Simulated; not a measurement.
# SmCe, PBE: a self-consistent calculation at fixed positions

Program: an electronic-structure code (development build), plane waves with its own PAW datasets. The cell is a known structure type with other elements put in, at an estimated volume. It was generated, and needn't be a real material.

## Input

Lengths are in Å, energies in eV and positions fractional. Keys for the starting density, mixing and convergence are left out.

```yaml
crystal:
  lattice:
    - [0.0, 3.067309, 3.067309]
    - [3.067309, 0.0, 3.067309]
    - [3.067309, 3.067309, 0.0]
  atoms:
    - { symbol: Sm, position: [0.5, 0.5, 0.5] }
    - { symbol: Ce, position: [0.0, 0.0, 0.0] }
kpoints:
  mp_grid: { grid: [5, 5, 5], shift: [0.0, 0.0, 0.0] }
magnetization:
  spin_polarized: false
scf:
  occupations: { method: methfessel_paxton, width: 0.0205 }
  lower_state_search: "off"
hamiltonian:
  pseudopotentials: { kind: paw }
  xc: pbe
basis:
  ecutwfc: 420
```

## Result

- Free energy: -14814.6955 eV per cell, -7407.3478 eV per atom (its zero depends on the PAW datasets)
- Energy extrapolated to zero smearing: -14814.6949 eV per cell
- Valence electrons: 28
- k-points at the start of the run: 10
- Spin: not polarised

Electrons near each atom are the smooth valence density's integral over a sphere (radii in Å: Sm 1.40, Ce 1.40). The spheres may overlap, only waves up to 11 Å⁻¹ are summed, and the values aren't ionic charges.

| Atom | Electrons |
|---|---|
| Sm 1 | 14.00 |
| Ce 2 | 9.60 |

Long-wave Fourier components of the smooth valence density, as its integral over the cell times exp(-iG·r), in electrons:

| h k l | d, Å | Re | Im |
|---|---|---|---|
| 0 0 1 | 3.542 | -4.17 | 0.00 |
| 0 1 0 | 3.542 | -4.17 | 0.00 |
| 1 0 0 | 3.542 | -4.17 | 0.00 |
| 1 1 1 | 3.542 | -4.17 | 0.00 |
| 0 1 1 | 3.067 | 13.5 | 0.00 |
| 1 0 1 | 3.067 | 13.5 | 0.00 |
| 1 1 0 | 3.067 | 13.5 | 0.00 |
| 0 1 -1 | 2.169 | 7.91 | 0.00 |
| 1 0 -1 | 2.169 | 7.91 | 0.00 |
| 1 1 2 | 2.169 | 7.91 | 0.00 |
| 1 2 1 | 2.169 | 7.91 | 0.00 |
| 1 -1 0 | 2.169 | 7.91 | 0.00 |
| 2 1 1 | 2.169 | 7.91 | 0.00 |
| 0 1 2 | 1.850 | -3.41 | 0.00 |

This state isn't known to be the ground state.
